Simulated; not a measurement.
# OsO2Rb, a composed functional: a self-consistent calculation at fixed positions

Program: an electronic-structure code (development build), plane waves with its own PAW datasets. The cell is a known structure type with other elements put in, then strained and with its atoms displaced. It was generated, and needn't be a real material.

## Input

Lengths are in Å, energies in eV and positions fractional. Keys for the starting density, mixing and convergence are left out.

```yaml
crystal:
  lattice:
    - [3.338362, 0.015334, -0.000129]
    - [-1.655901, 2.888325, 0.012356]
    - [-0.009095, -1.904132, 6.234135]
  atoms:
    - { symbol: Os, position: [0.480238, 0.970772, 0.481946], spin: 2.0 }
    - { symbol: O, position: [0.243424, 0.445138, 0.643574] }
    - { symbol: O, position: [0.779498, 0.553518, 0.343473] }
    - { symbol: Rb, position: [0.997634, 0.940855, 0.991971] }
kpoints:
  mp_grid: { grid: [6, 6, 3], shift: [0, 0, 0] }
magnetization:
  spin_polarized: true
scf:
  occupations: { method: fermi_dirac }
hamiltonian:
  pseudopotentials: { kind: paw }
  xc:
    exchange: pbe
    correlation: pbe
    exx: { coeff: 0.245, omega: 0.207 }
basis:
  ecutwfc: 420
```

## Result

- Free energy: -15787.6861 eV per cell, -3946.9215 eV per atom (its zero depends on the PAW datasets)
- Energy extrapolated to zero smearing: -15787.6858 eV per cell
- Valence electrons: 37
- k-points at the start of the run: 56
- Spin: collinear
- Total spin moment of the cell: about 1.0 μB

Electrons near each atom are the smooth valence density's integral over a sphere (radii in Å: Os 1.40, O 0.95, Rb 1.40). The spheres may overlap, only waves up to 11 Å⁻¹ are summed, and the values aren't ionic charges. The spin moments are the program's own, from other spheres that don't overlap.

| Atom | Electrons | Spin moment, μB |
|---|---|---|
| Os 1 | 14.78 | 0.60 |
| O 2 | 5.68 | 0.04 |
| O 3 | 5.72 | 0.04 |
| Rb 4 | 7.52 | 0.00 |

Long-wave Fourier components of the smooth valence density, as its integral over the cell times exp(-iG·r), in electrons:

| h k l | d, Å | Re | Im |
|---|---|---|---|
| 0 0 1 | 6.242 | -13.2 | -1.46 |
| 0 0 2 | 3.121 | 10.3 | 2.25 |
| 1 0 0 | 2.871 | -3.70 | -1.09 |
| 0 1 -1 | 2.858 | -2.51 | 0.56 |
| 1 -1 0 | 2.849 | -3.01 | -0.98 |
| 0 1 0 | 2.773 | 3.69 | 2.87 |
| 1 0 -1 | 2.770 | 4.67 | 0.78 |
| 1 -1 1 | 2.750 | 3.95 | -0.37 |
| 1 0 1 | 2.472 | 15.8 | 1.72 |
| 1 -1 -1 | 2.458 | 14.9 | -3.04 |
| 0 1 -2 | 2.454 | 14.8 | 0.12 |
| 0 1 1 | 2.300 | 1.97 | -0.60 |
| 1 0 -2 | 2.290 | 2.57 | -0.55 |
| 1 -1 2 | 2.279 | 2.25 | -1.70 |

This state isn't known to be the ground state.
